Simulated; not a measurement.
# B2As2, BLYP: a self-consistent calculation at fixed positions

Program: an electronic-structure code (development build), plane waves with its own PAW datasets. The cell is strained, with displaced atoms. It was generated, and needn't be a real material.

## Input

Lengths are in Å, energies in eV and positions fractional. Keys for the starting density, mixing and convergence are left out.

```yaml
crystal:
  lattice:
    - [-2.380418, 0.031436, 2.413561]
    - [2.413357, -0.025093, 2.4465]
    - [-0.056529, 4.938944, 0.006343]
  atoms:
    - { symbol: B, position: [0.97552, 0.022633, 0.998537] }
    - { symbol: B, position: [0.507548, 0.510267, 0.494577] }
    - { symbol: As, position: [0.996529, 0.517669, 0.254856] }
    - { symbol: As, position: [0.487998, 0.978176, 0.757119] }
kpoints:
  mp_grid: { grid: [5, 5, 4], shift: [0.0, 0.5, 0.0] }
magnetization:
  spin_polarized: false
scf:
  occupations: { method: fermi_dirac }
  lower_state_search: "off"
hamiltonian:
  pseudopotentials: { kind: paw }
  xc: blyp
basis:
  ecutwfc: 420
```

## Result

- Free energy: -10045.8388 eV per cell, -2511.4597 eV per atom (its zero depends on the PAW datasets)
- Energy extrapolated to zero smearing: -10045.8388 eV per cell
- Valence electrons: 36
- k-points at the start of the run: 51
- Spin: not polarised

Electrons near each atom are the smooth valence density's integral over a sphere (radii in Å: B 1.15, As 1.40). The spheres may overlap, only waves up to 11 Å⁻¹ are summed, and the values aren't ionic charges.

| Atom | Electrons |
|---|---|
| B 1 | 2.96 |
| B 2 | 2.98 |
| As 3 | 14.51 |
| As 4 | 14.49 |

Long-wave Fourier components of the smooth valence density, as its integral over the cell times exp(-iG·r), in electrons:

| h k l | d, Å | Re | Im |
|---|---|---|---|
| 0 0 1 | 4.938 | 0.18 | -0.06 |
| 0 1 0 | 3.436 | -0.05 | 2.55 |
| 1 0 0 | 3.389 | 0.01 | -0.24 |
| 0 1 -1 | 2.840 | 3.60 | -19.6 |
| 1 0 1 | 2.819 | 2.86 | -19.2 |
| 0 1 1 | 2.801 | 3.09 | 18.9 |
| 1 0 -1 | 2.771 | 0.91 | 19.1 |
| 0 0 2 | 2.469 | -15.5 | 1.39 |
| 1 1 0 | 2.430 | -15.2 | -1.15 |
| 1 -1 0 | 2.396 | -15.2 | -0.34 |
| 1 1 1 | 2.183 | 2.24 | 0.14 |
| 1 1 -1 | 2.178 | -2.44 | -0.13 |
| 1 -1 1 | 2.176 | -1.66 | 0.17 |
| 1 -1 -1 | 2.136 | 1.36 | 0.28 |

This state isn't known to be the ground state.
